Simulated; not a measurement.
# Cd2Cu2F8, PBE: a self-consistent calculation at fixed positions

Program: an electronic-structure code (development build), plane waves with its own PAW datasets. The cell is a slab in vacuum. It was generated, and needn't be a real material.

## Input

Lengths are in Å, energies in eV and positions fractional. Keys for the starting density, mixing and convergence are left out.

```yaml
crystal:
  lattice:
    - [5.29174, 0.0, 0.0]
    - [2.68179, 5.719911, 0.0]
    - [0.0, 0.0, 19.64915477]
  atoms:
    - { symbol: Cd, position: [0.256716, 0.520687, 0.40200998] }
    - { symbol: Cd, position: [0.569502, 0.736449, 0.51859977] }
    - { symbol: Cu, position: [0.942258, 0.138615, 0.46524048] }
    - { symbol: Cu, position: [0.320997, 0.376841, 0.58409985] }
    - { symbol: F, position: [0.155888, 0.056588, 0.5361994] }
    - { symbol: F, position: [0.411692, 0.839712, 0.43464923] }
    - { symbol: F, position: [0.857407, 0.906703, 0.44808195] }
    - { symbol: F, position: [0.639695, 0.097114, 0.58121327] }
    - { symbol: F, position: [0.442194, 0.481156, 0.5161318] }
    - { symbol: F, position: [0.689475, 0.252565, 0.40024627] }
    - { symbol: F, position: [0.020299, 0.643016, 0.59975373] }
    - { symbol: F, position: [0.986849, 0.437876, 0.47809029] }
kpoints:
  mp_grid: { grid: [4, 3, 1], shift: [0.5, 0.0, 0.0] }
magnetization:
  spin_polarized: false
scf:
  occupations: { method: fermi_dirac }
hamiltonian:
  pseudopotentials: { kind: paw }
  xc: pbe
basis:
  ecutwfc: 420
efield:
  axis: 3
  dipole_correction: true
```

## Result

- Free energy: -36219.7776 eV per cell, -3018.3148 eV per atom (its zero depends on the PAW datasets)
- Energy extrapolated to zero smearing: -36219.6503 eV per cell
- Valence electrons: 134
- k-points at the start of the run: 6
- Spin: not polarised

Electrons near each atom are the smooth valence density's integral over a sphere (radii in Å: Cd 1.40, Cu 1.40, F 0.96). The spheres may overlap, only waves up to 11 Å⁻¹ are summed, and the values aren't ionic charges.

| Atom | Electrons |
|---|---|
| Cd 1 | 18.43 |
| Cd 2 | 19.02 |
| Cu 3 | 20.00 |
| Cu 4 | 19.46 |
| F 5 | 6.74 |
| F 6 | 6.77 |
| F 7 | 6.71 |
| F 8 | 6.64 |
| F 9 | 6.82 |
| F 10 | 6.72 |
| F 11 | 6.66 |
| F 12 | 6.68 |

Long-wave Fourier components of the smooth valence density, as its integral over the cell times exp(-iG·r), in electrons:

| h k l | d, Å | Re | Im |
|---|---|---|---|
| 0 0 1 | 19.649 | -121 | -3.89 |
| 0 0 2 | 9.825 | 88.1 | 6.08 |
| 0 0 3 | 6.550 | -45.6 | -5.94 |
| 0 1 0 | 5.720 | -15.9 | -7.08 |
| 0 1 1 | 5.492 | 12.9 | 5.33 |
| 0 1 -1 | 5.492 | 10.8 | 5.69 |
| 0 1 2 | 4.943 | -3.33 | 0.38 |
| 0 1 -2 | 4.943 | 0.34 | -3.02 |
| 0 0 4 | 4.912 | 7.21 | 4.18 |
| 1 1 0 | 4.814 | 10.5 | 16.4 |
| 1 0 0 | 4.791 | -4.91 | -13.8 |
| 1 1 1 | 4.676 | -13.2 | -21.9 |
| 1 1 -1 | 4.676 | -6.41 | 2.69 |
| 1 0 1 | 4.655 | 5.96 | 5.60 |

This state isn't known to be the ground state.
